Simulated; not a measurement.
# In2ZrZn2, PBE: a self-consistent calculation at fixed positions

Program: an electronic-structure code (development build), plane waves with its own PAW datasets. The cell is a slab in vacuum. It was generated, and needn't be a real material.

## Input

Lengths are in Å, energies in eV and positions fractional. Keys for the starting density, mixing and convergence are left out.

```yaml
crystal:
  lattice:
    - [4.402327, 0.0, 0.0]
    - [2.424384, 6.019346, 0.0]
    - [0.0, 0.0, 20.55002731]
  atoms:
    - { symbol: In, position: [0.175628, 0.641319, 0.48817613] }
    - { symbol: In, position: [0.669339, 0.76258, 0.58637525] }
    - { symbol: Zr, position: [0.938668, 0.223377, 0.53482559] }
    - { symbol: Zn, position: [0.419035, 0.247694, 0.41362475] }
    - { symbol: Zn, position: [0.621833, 0.85127, 0.46029057] }
kpoints:
  mp_grid: { grid: [5, 3, 1], shift: [0.0, 0.0, 0.0] }
magnetization:
  spin_polarized: false
scf:
  occupations: { method: gaussian, width: 0.0431 }
  lower_state_search: "off"
hamiltonian:
  pseudopotentials: { kind: paw }
  xc: pbe
efield:
  axis: 3
  dipole_correction: true
  amplitude: 0.158
basis:
  ecutwfc: 420
```

## Result

- Free energy: -22013.0846 eV per cell, -4402.6169 eV per atom (its zero depends on the PAW datasets)
- Energy extrapolated to zero smearing: -22013.0807 eV per cell
- Valence electrons: 62
- k-points at the start of the run: 8
- Spin: not polarised

Electrons near each atom are the smooth valence density's integral over a sphere (radii in Å: In 1.40, Zr 1.40, Zn 1.40). The spheres may overlap, only waves up to 11 Å⁻¹ are summed, and the values aren't ionic charges.

| Atom | Electrons |
|---|---|
| In 1 | 11.54 |
| In 2 | 11.38 |
| Zr 3 | 9.64 |
| Zn 4 | 10.95 |
| Zn 5 | 11.28 |

Long-wave Fourier components of the smooth valence density, as its integral over the cell times exp(-iG·r), in electrons:

| h k l | d, Å | Re | Im |
|---|---|---|---|
| 0 0 1 | 20.550 | -56.9 | -0.88 |
| 0 0 2 | 10.275 | 43.5 | 2.04 |
| 0 0 3 | 6.850 | -26.1 | -3.48 |
| 0 1 0 | 6.019 | 2.06 | 8.06 |
| 0 1 1 | 5.777 | -8.04 | -8.26 |
| 0 1 -1 | 5.777 | 4.67 | -7.50 |
| 0 1 2 | 5.194 | 10.2 | 8.22 |
| 0 1 -2 | 5.194 | -8.87 | 6.64 |
| 0 0 4 | 5.138 | 9.78 | 4.87 |
| 0 1 3 | 4.522 | -7.04 | -8.10 |
| 0 1 -3 | 4.522 | 8.48 | -5.66 |
| 1 1 0 | 4.182 | -15.2 | 4.88 |
| 0 0 5 | 4.110 | 1.84 | -5.80 |
| 1 1 1 | 4.098 | 20.9 | -3.45 |

This state isn't known to be the ground state.
